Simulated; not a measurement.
# As8Pr3Sc4, PBE: a self-consistent calculation at fixed positions

Program: an electronic-structure code (development build), plane waves with its own PAW datasets. The cell is a crystal's, with a point defect. It was generated, and needn't be a real material.

## Input

Lengths are in Å, energies in eV and positions fractional. Keys for the starting density, mixing and convergence are left out.

```yaml
crystal:
  lattice:
    - [21.266212, -0.103041, -0.069132]
    - [-0.01964, 3.972121, -0.002593]
    - [-0.013379, -0.002633, 3.930823]
  atoms:
    - { symbol: As, position: [0.009893, 0.239283, 0.18098] }
    - { symbol: As, position: [0.494432, 0.743841, 0.696285] }
    - { symbol: As, position: [0.490942, 0.259112, 0.251783] }
    - { symbol: As, position: [0.999048, 0.74253, 0.794783] }
    - { symbol: Pr, position: [0.107439, 0.265622, 0.702806] }
    - { symbol: Pr, position: [0.386796, 0.703417, 0.191713] }
    - { symbol: Pr, position: [0.881277, 0.750368, 0.257498] }
    - { symbol: Sc, position: [0.260331, 0.250053, 0.14346] }
    - { symbol: Sc, position: [0.253983, 0.75927, 0.699841] }
    - { symbol: Sc, position: [0.752727, 0.25526, 0.262253] }
    - { symbol: Sc, position: [0.743978, 0.758745, 0.800986] }
    - { symbol: As, position: [0.332619, 0.239117, 0.690606] }
    - { symbol: As, position: [0.164446, 0.698261, 0.212199] }
    - { symbol: As, position: [0.838726, 0.269072, 0.740666] }
    - { symbol: As, position: [0.660169, 0.782615, 0.26708] }
kpoints:
  mp_grid: { grid: [1, 5, 5], shift: [0.5, 0.5, 0.5] }
magnetization:
  spin_polarized: false
scf:
  occupations: { method: fermi_dirac }
  lower_state_search: "off"
hamiltonian:
  pseudopotentials: { kind: paw }
  xc: pbe
basis:
  ecutwfc: 420
```

## Result

- Free energy: -68203.7352 eV per cell, -4546.9157 eV per atom (its zero depends on the PAW datasets)
- Energy extrapolated to zero smearing: -68203.0401 eV per cell
- Valence electrons: 203
- k-points at the start of the run: 13
- Spin: not polarised

Electrons near each atom are the smooth valence density's integral over a sphere (radii in Å: As 1.40, Pr 1.40, Sc 1.40). The spheres may overlap, only waves up to 11 Å⁻¹ are summed, and the values aren't ionic charges.

| Atom | Electrons |
|---|---|
| As 1 | 14.16 |
| As 2 | 13.90 |
| As 3 | 13.93 |
| As 4 | 14.10 |
| Pr 5 | 10.52 |
| Pr 6 | 10.54 |
| Pr 7 | 10.49 |
| Sc 8 | 10.03 |
| Sc 9 | 9.94 |
| Sc 10 | 9.86 |
| Sc 11 | 9.85 |
| As 12 | 14.54 |
| As 13 | 14.28 |
| As 14 | 14.38 |
| As 15 | 13.99 |

Long-wave Fourier components of the smooth valence density, as its integral over the cell times exp(-iG·r), in electrons:

| h k l | d, Å | Re | Im |
|---|---|---|---|
| 1 0 0 | 21.265 | 8.58 | -10.3 |
| 2 0 0 | 10.633 | -5.40 | 14.2 |
| 3 0 0 | 7.088 | -2.42 | -13.9 |
| 4 0 0 | 5.316 | 29.2 | -1.21 |
| 5 0 0 | 4.253 | -12.1 | -9.56 |
| 0 1 0 | 3.972 | -5.30 | 6.69 |
| 0 0 1 | 3.931 | 5.09 | -7.07 |
| 1 -1 0 | 3.911 | 4.76 | 11.8 |
| 1 1 0 | 3.898 | -8.57 | -1.68 |
| 1 0 -1 | 3.870 | 6.14 | -9.31 |
| 1 0 1 | 3.861 | 16.7 | 6.03 |
| 2 -1 0 | 3.733 | -19.8 | -1.92 |
| 2 1 0 | 3.709 | 17.8 | -0.17 |
| 2 0 -1 | 3.695 | 19.8 | -0.70 |

This state isn't known to be the ground state.
